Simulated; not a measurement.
# Rh3In3Tb3, PBE: a self-consistent calculation at fixed positions

Program: an electronic-structure code (development build), plane waves with its own PAW datasets. The cell is a known structure type with other elements put in, then strained and with its atoms displaced. It was generated, and needn't be a real material.

## Input

Lengths are in Å, energies in eV and positions fractional. Keys for the starting density, mixing and convergence are left out.

```yaml
crystal:
  lattice:
    - [3.810465, 6.618724, -0.012664]
    - [-3.809353, 6.618083, -0.001093]
    - [-0.005892, -0.004045, 3.885443]
  atoms:
    - { symbol: Rh, position: [0.99967, 0.001114, 0.512417] }
    - { symbol: In, position: [0.715996, 0.281431, 0.98892] }
    - { symbol: In, position: [0.26959, 0.988048, 0.980527] }
    - { symbol: In, position: [0.989327, 0.743164, 0.999711] }
    - { symbol: Tb, position: [0.4105, 0.587927, 0.508017] }
    - { symbol: Tb, position: [0.612093, 0.972403, 0.471972] }
    - { symbol: Tb, position: [0.993106, 0.409966, 0.47941] }
    - { symbol: Rh, position: [0.331748, 0.344892, 0.041743] }
    - { symbol: Rh, position: [0.668183, 0.656003, 0.002631] }
kpoints:
  mp_grid: { grid: [3, 3, 5], shift: [0.5, 0.5, 0.5] }
magnetization:
  spin_polarized: false
scf:
  occupations: { method: fermi_dirac }
  lower_state_search: "off"
hamiltonian:
  pseudopotentials: { kind: paw }
  xc: pbe
basis:
  ecutwfc: 420
```

## Result

- Free energy: -65824.0447 eV per cell, -7313.7827 eV per atom (its zero depends on the PAW datasets)
- Energy extrapolated to zero smearing: -65822.8019 eV per cell
- Valence electrons: 147
- k-points at the start of the run: 23
- Spin: not polarised

Electrons near each atom are the smooth valence density's integral over a sphere (radii in Å: Rh 1.40, In 1.40, Tb 1.40). The spheres may overlap, only waves up to 11 Å⁻¹ are summed, and the values aren't ionic charges.

| Atom | Electrons |
|---|---|
| Rh 1 | 16.23 |
| In 2 | 11.62 |
| In 3 | 11.56 |
| In 4 | 11.60 |
| Tb 5 | 16.93 |
| Tb 6 | 16.90 |
| Tb 7 | 16.89 |
| Rh 8 | 16.21 |
| Rh 9 | 16.32 |

Long-wave Fourier components of the smooth valence density, as the integral over the cell of the density times exp(-iG·r), in electrons:

| h k l | d, Å | Re | Im |
|---|---|---|---|
| 1 1 0 | 6.618 | -0.22 | -0.84 |
| 1 0 0 | 6.604 | -2.41 | 3.26 |
| 0 1 0 | 6.603 | -5.12 | 3.72 |
| 0 0 1 | 3.885 | -1.10 | -4.28 |
| 2 1 0 | 3.819 | 7.72 | -9.34 |
| 1 2 0 | 3.818 | 8.40 | 4.70 |
| 1 -1 0 | 3.810 | 13.7 | 8.12 |
| 1 0 -1 | 3.354 | -9.73 | -2.87 |
| 1 1 -1 | 3.354 | -10.4 | -6.17 |
| 0 1 1 | 3.351 | -12.0 | 1.50 |
| 1 1 1 | 3.348 | -2.97 | 7.39 |
| 0 1 -1 | 3.346 | -6.64 | -3.10 |
| 1 0 1 | 3.344 | -10.1 | 0.75 |
| 2 2 0 | 3.309 | 12.6 | 0.28 |

This state isn't known to be the ground state. Spin polarisation was switched off, and a magnetic state may lie much lower.
